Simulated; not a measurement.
# MnFe2Si, PBEsol: a self-consistent calculation at fixed positions

Program: an electronic-structure code (development build), plane waves with its own PAW datasets. The cell is a known structure type with other elements put in, at an estimated volume, with no exact symmetry. It was generated, and needn't be a real material.

## Input

Lengths are in Å, energies in eV and positions fractional. Keys for the starting density, mixing and convergence are left out.

```yaml
crystal:
  lattice:
    - [-0.023844, 2.727913, 2.771978]
    - [2.80756, -0.017569, 2.765702]
    - [2.77936, 2.693437, 0.010631]
  atoms:
    - { symbol: Mn, position: [0.987295, 0.986199, 0.017114], spin: 2.75, spin_axis: [0.0, 0.0, 1.0] }
    - { symbol: Fe, position: [0.26336, 0.266228, 0.241259], spin: 2.44, spin_axis: [0.22045, 0.0, 0.9754] }
    - { symbol: Fe, position: [0.720406, 0.774747, 0.754656], spin: 2.44, spin_axis: [0.43006, 0.0, 0.9028] }
    - { symbol: Si, position: [0.494497, 0.512929, 0.48508] }
kpoints:
  mp_grid: { grid: [6, 6, 6], shift: [0.5, 0.5, 0.0] }
magnetization:
  noncollinear: true
  spin_orbit: false
scf:
  occupations: { method: fermi_dirac }
hamiltonian:
  pseudopotentials: { kind: paw }
  xc: pbesol
basis:
  ecutwfc: 420
```

## Result

The moments were held by a constraint that the input above leaves out: spin_locking {"lock_directions": true}.

- Free energy: -13389.4525 eV per cell, -3347.3631 eV per atom (its zero depends on the PAW datasets)
- Energy extrapolated to zero smearing: -13389.3979 eV per cell
- Valence electrons: 51
- k-points at the start of the run: 108
- Spin: spinor wavefunctions
- Total spin moment of the cell: about (0.2, 0.0, 3.0) μB

Electrons near each atom are the smooth valence density's integral over a sphere (radii in Å: Mn 1.40, Fe 1.40, Si 1.40). The spheres may overlap, only waves up to 11 Å⁻¹ are summed, and the values aren't ionic charges. The spin moments are the program's own, under a smooth weight round each atom that overlaps its neighbours', so an atom can show some of a neighbour's spin and they needn't add up to the total.

| Atom | Electrons | Spin moment (x, y, z), μB |
|---|---|---|
| Mn 1 | 15.24 | 0.00, 0.00, 2.20 |
| Fe 2 | 16.51 | 0.08, 0.00, 0.41 |
| Fe 3 | 16.51 | 0.14, 0.00, 0.35 |
| Si 4 | 4.12 | -0.01, 0.00, 0.01 |

Long-wave Fourier components of the smooth valence density, as the integral over the cell of the density times exp(-iG·r), in electrons:

| h k l | d, Å | Re | Im |
|---|---|---|---|
| 1 0 0 | 3.214 | 6.27 | 0.66 |
| 0 1 0 | 3.204 | 10.1 | 0.97 |
| 1 1 1 | 3.178 | 11.1 | 0.47 |
| 0 0 1 | 3.161 | 10.4 | -1.27 |
| 0 1 1 | 2.805 | -11.0 | 2.38 |
| 1 1 0 | 2.764 | -11.1 | 3.32 |
| 1 0 1 | 2.719 | -10.9 | -1.54 |
| 1 -1 0 | 1.971 | 23.3 | 2.85 |
| 1 2 1 | 1.970 | 23.4 | -2.09 |
| 1 0 -1 | 1.967 | 23.3 | 1.98 |
| 2 1 1 | 1.944 | 23.0 | 0.78 |
| 1 1 2 | 1.934 | 23.2 | -1.19 |
| 0 1 -1 | 1.932 | 22.9 | -0.88 |
| 1 -1 -1 | 1.693 | 9.03 | 1.09 |
